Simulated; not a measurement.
# Cd2Ce2Pb2, r2SCAN: a self-consistent calculation at fixed positions

Program: an electronic-structure code (development build), plane waves with its own PAW datasets. The cell is a known structure type with other elements put in, at an estimated volume. It was generated, and needn't be a real material.

## Input

Lengths are in Å, energies in eV and positions fractional. Keys for the starting density, mixing and convergence are left out.

```yaml
crystal:
  lattice:
    - [4.967789, 0.0, 0.0]
    - [-2.483894, 4.302232, 0.0]
    - [0.0, 0.0, 7.455225]
  atoms:
    - { symbol: Cd, position: [0.3333, 0.6667, 0.25] }
    - { symbol: Cd, position: [0.6666, 0.3333, 0.75] }
    - { symbol: Ce, position: [0.0, 0.0, 0.0] }
    - { symbol: Ce, position: [0.0, 0.0, 0.5] }
    - { symbol: Pb, position: [0.3333, 0.6667, 0.75] }
    - { symbol: Pb, position: [0.6666, 0.3333, 0.25] }
kpoints:
  mp_grid: { grid: [4, 4, 3], shift: [0.0, 0.0, 0.5] }
magnetization:
  spin_polarized: false
scf:
  occupations: { method: fermi_dirac, width: 0.0438 }
  lower_state_search: standard
hamiltonian:
  pseudopotentials: { kind: paw }
  xc: r2scan
basis:
  ecutwfc: 500
```

## Result

- Free energy: -53559.4167 eV per cell, -8926.5695 eV per atom (its zero depends on the PAW datasets)
- Energy extrapolated to zero smearing: -53559.3769 eV per cell
- Valence electrons: 92
- k-points at the start of the run: 14
- Spin: not polarised

Electrons near each atom are the smooth valence density's integral over a sphere (radii in Å: Cd 1.40, Ce 1.40, Pb 1.40). The spheres may overlap, only waves up to 11 Å⁻¹ are summed, and the values aren't ionic charges.

| Atom | Electrons |
|---|---|
| Cd 1 | 18.85 |
| Cd 2 | 18.85 |
| Ce 3 | 9.29 |
| Ce 4 | 9.29 |
| Pb 5 | 12.22 |
| Pb 6 | 12.22 |

Long-wave Fourier components of the smooth valence density, as its integral over the cell times exp(-iG·r), in electrons:

| h k l | d, Å | Re | Im |
|---|---|---|---|
| 0 1 0 | 4.302 | -11.9 | 0.00 |
| 1 -1 0 | 4.302 | -11.9 | -0.01 |
| 1 0 0 | 4.302 | -11.9 | -0.01 |
| 0 0 2 | 3.728 | -36.5 | 0.00 |
| 0 1 1 | 3.726 | 10.6 | 0.00 |
| 0 1 -1 | 3.726 | -10.6 | 0.00 |
| 1 0 1 | 3.726 | -10.6 | 0.00 |
| 1 0 -1 | 3.726 | 10.6 | 0.00 |
| 1 -1 1 | 3.726 | 10.6 | 0.00 |
| 1 -1 -1 | 3.726 | -10.6 | 0.00 |
| 0 1 2 | 2.817 | 27.7 | 0.00 |
| 0 1 -2 | 2.817 | 27.7 | 0.00 |
| 1 -1 2 | 2.817 | 27.7 | 0.01 |
| 1 -1 -2 | 2.817 | 27.7 | 0.01 |

This state isn't known to be the ground state.
